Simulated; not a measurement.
# Ni4TiHo, PBE +U: a self-consistent calculation at fixed positions

Program: an electronic-structure code (development build), plane waves with its own PAW datasets. The cell is a known structure type with other elements put in, at an estimated volume. It was generated, and needn't be a real material.

## Input

Lengths are in Å, energies in eV and positions fractional. Keys for the starting density, mixing and convergence are left out.

```yaml
crystal:
  lattice:
    - [0.0, 3.35596333, 3.35596333]
    - [3.35596333, 0.0, 3.35596333]
    - [3.35596333, 3.35596333, 0.0]
  atoms:
    - { symbol: Ni, position: [0.37423, 0.37423, 0.37423], spin: 2.0 }
    - { symbol: Ni, position: [0.87731, 0.37423, 0.37423], spin: 2.0 }
    - { symbol: Ni, position: [0.37423, 0.37423, 0.87731], spin: 2.0 }
    - { symbol: Ni, position: [0.37423, 0.87731, 0.37423], spin: 2.0 }
    - { symbol: Ti, position: [0.0, 0.0, 0.0], spin: 1.0 }
    - { symbol: Ho, position: [0.75, 0.75, 0.75], spin: 4.0 }
kpoints:
  mp_grid: { grid: [5, 5, 5], shift: [0.0, 0.0, 0.0] }
magnetization:
  spin_polarized: true
scf:
  occupations: { method: fermi_dirac }
  lower_state_search: full
hamiltonian:
  pseudopotentials: { kind: paw }
  xc: pbe
  hubbard:
    projectors: all-electron-ortho-atomic
    sites:
      - { species: Ho, l: f, u: 2.85, j: 0.81 }
      - { species: Ni, l: d, u: 5.92, j: 0.6 }
      - { species: Ti, l: d, u: 3.05, j: 0.51 }
basis:
  ecutwfc: 420
```

## Result

- Free energy: -37167.6679 eV per cell, -6194.6113 eV per atom (its zero depends on the PAW datasets)
- Energy extrapolated to zero smearing: -37167.6104 eV per cell
- Valence electrons: 105
- k-points at the start of the run: 63 (the crystal's symmetry wasn't imposed)
- Spin: collinear
- Total spin moment of the cell: about 2.6 μB

Electrons near each atom are the smooth valence density's integral over a sphere (radii in Å: Ni 1.38, Ti 1.40, Ho 1.40). The spheres may overlap, only waves up to 11 Å⁻¹ are summed, and the values aren't ionic charges. The spin moments are the program's own, from other spheres that don't overlap.

| Atom | Electrons | Spin moment, μB |
|---|---|---|
| Ni 1 | 18.11 | 0.09 |
| Ni 2 | 18.10 | 0.09 |
| Ni 3 | 18.10 | 0.12 |
| Ni 4 | 18.10 | 0.09 |
| Ti 5 | 10.89 | -1.30 |
| Ho 6 | 19.12 | 3.88 |

Long-wave Fourier components of the smooth valence density, as its integral over the cell times exp(-iG·r), in electrons:

| h k l | d, Å | Re | Im |
|---|---|---|---|
| 0 0 1 | 3.875 | -12.5 | -6.10 |
| 0 1 0 | 3.875 | -12.5 | -6.13 |
| 1 0 0 | 3.875 | -12.5 | -6.13 |
| 1 1 1 | 3.875 | -12.5 | 6.12 |
| 0 1 1 | 3.356 | -7.11 | 0.01 |
| 1 0 1 | 3.356 | -7.11 | 0.01 |
| 1 1 0 | 3.356 | -7.11 | -0.02 |
| 1 2 1 | 2.373 | 16.9 | 0.00 |
| 2 1 1 | 2.373 | 16.9 | 0.00 |
| 0 1 -1 | 2.373 | 17.0 | -0.02 |
| 1 0 -1 | 2.373 | 17.0 | -0.02 |
| 1 1 2 | 2.373 | 17.0 | 0.01 |
| 1 -1 0 | 2.373 | 16.9 | 0.00 |
| 0 1 2 | 2.024 | 20.0 | -24.3 |

This state isn't known to be the ground state. An open f shell has many self-consistent states, and a run often ends in a higher one.
